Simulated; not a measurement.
# F12K2Nb2, PBE: a self-consistent calculation at fixed positions

Program: an electronic-structure code (development build), plane waves with its own PAW datasets. The cell is a slab in vacuum. It was generated, and needn't be a real material.

## Input

Lengths are in Å, energies in eV and positions fractional. Keys for the starting density, mixing and convergence are left out.

```yaml
crystal:
  lattice:
    - [5.166403, 0.0, 0.0]
    - [0.085797, 5.220351, 0.0]
    - [0.0, 0.0, 23.40277907]
  atoms:
    - { symbol: F, position: [0.303137, 0.139351, 0.46717402] }
    - { symbol: F, position: [0.1403, 0.721469, 0.37610741] }
    - { symbol: F, position: [0.729126, 0.877545, 0.47014624] }
    - { symbol: F, position: [0.874365, 0.278112, 0.37299536] }
    - { symbol: F, position: [0.755285, 0.14299, 0.68775649] }
    - { symbol: F, position: [0.893978, 0.731932, 0.59329381] }
    - { symbol: F, position: [0.316124, 0.87915, 0.68688519] }
    - { symbol: F, position: [0.152, 0.288712, 0.58920646] }
    - { symbol: F, position: [0.312703, 0.725259, 0.52990619] }
    - { symbol: F, position: [0.70984, 0.704189, 0.31224351] }
    - { symbol: F, position: [0.736934, 0.309671, 0.53137002] }
    - { symbol: F, position: [0.284586, 0.300694, 0.31353692] }
    - { symbol: K, position: [0.503452, 0.500725, 0.42494241] }
    - { symbol: K, position: [0.530842, 0.509536, 0.63969405] }
    - { symbol: Nb, position: [0.009795, 0.006762, 0.53053629] }
    - { symbol: Nb, position: [0.995526, 0.010141, 0.31301519] }
kpoints:
  mp_grid: { grid: [4, 4, 1], shift: [0.5, 0.0, 0.0] }
magnetization:
  spin_polarized: false
scf:
  occupations: { method: fermi_dirac }
hamiltonian:
  pseudopotentials: { kind: paw }
  xc: pbe
basis:
  ecutwfc: 420
```

## Result

- Free energy: -21881.3033 eV per cell, -1367.5815 eV per atom (its zero depends on the PAW datasets)
- Energy extrapolated to zero smearing: -21881.0423 eV per cell
- Valence electrons: 128
- k-points at the start of the run: 8
- Spin: not polarised

Electrons near each atom are the smooth valence density's integral over a sphere (radii in Å: F 0.96, K 1.40, Nb 1.40). The spheres may overlap, only waves up to 11 Å⁻¹ are summed, and the values aren't ionic charges.

| Atom | Electrons |
|---|---|
| F 1 | 6.62 |
| F 2 | 6.58 |
| F 3 | 6.62 |
| F 4 | 6.61 |
| F 5 | 6.41 |
| F 6 | 6.60 |
| F 7 | 6.41 |
| F 8 | 6.59 |
| F 9 | 6.62 |
| F 10 | 6.60 |
| F 11 | 6.63 |
| F 12 | 6.60 |
| K 13 | 7.88 |
| K 14 | 7.86 |
| Nb 15 | 10.77 |
| Nb 16 | 10.83 |

Long-wave Fourier components of the smooth valence density, as its integral over the cell times exp(-iG·r), in electrons:

| h k l | d, Å | Re | Im |
|---|---|---|---|
| 0 0 1 | 23.403 | -90.8 | -8.70 |
| 0 0 2 | 11.701 | 17.9 | 4.12 |
| 0 0 3 | 7.801 | 21.0 | 9.71 |
| 0 0 4 | 5.851 | -5.40 | -17.6 |
| 0 1 0 | 5.220 | 10.8 | -1.05 |
| 1 0 0 | 5.166 | 11.3 | 0.70 |
| 0 1 1 | 5.095 | -6.56 | 1.12 |
| 0 1 -1 | 5.095 | -5.33 | -0.11 |
| 1 0 1 | 5.044 | -8.86 | -9.60 |
| 1 0 -1 | 5.044 | -6.90 | 9.89 |
| 0 1 2 | 4.767 | 0.83 | 0.28 |
| 0 1 -2 | 4.767 | -0.96 | 0.44 |
| 1 0 2 | 4.726 | 1.94 | 2.85 |
| 1 0 -2 | 4.726 | 0.05 | -5.88 |

This state isn't known to be the ground state.
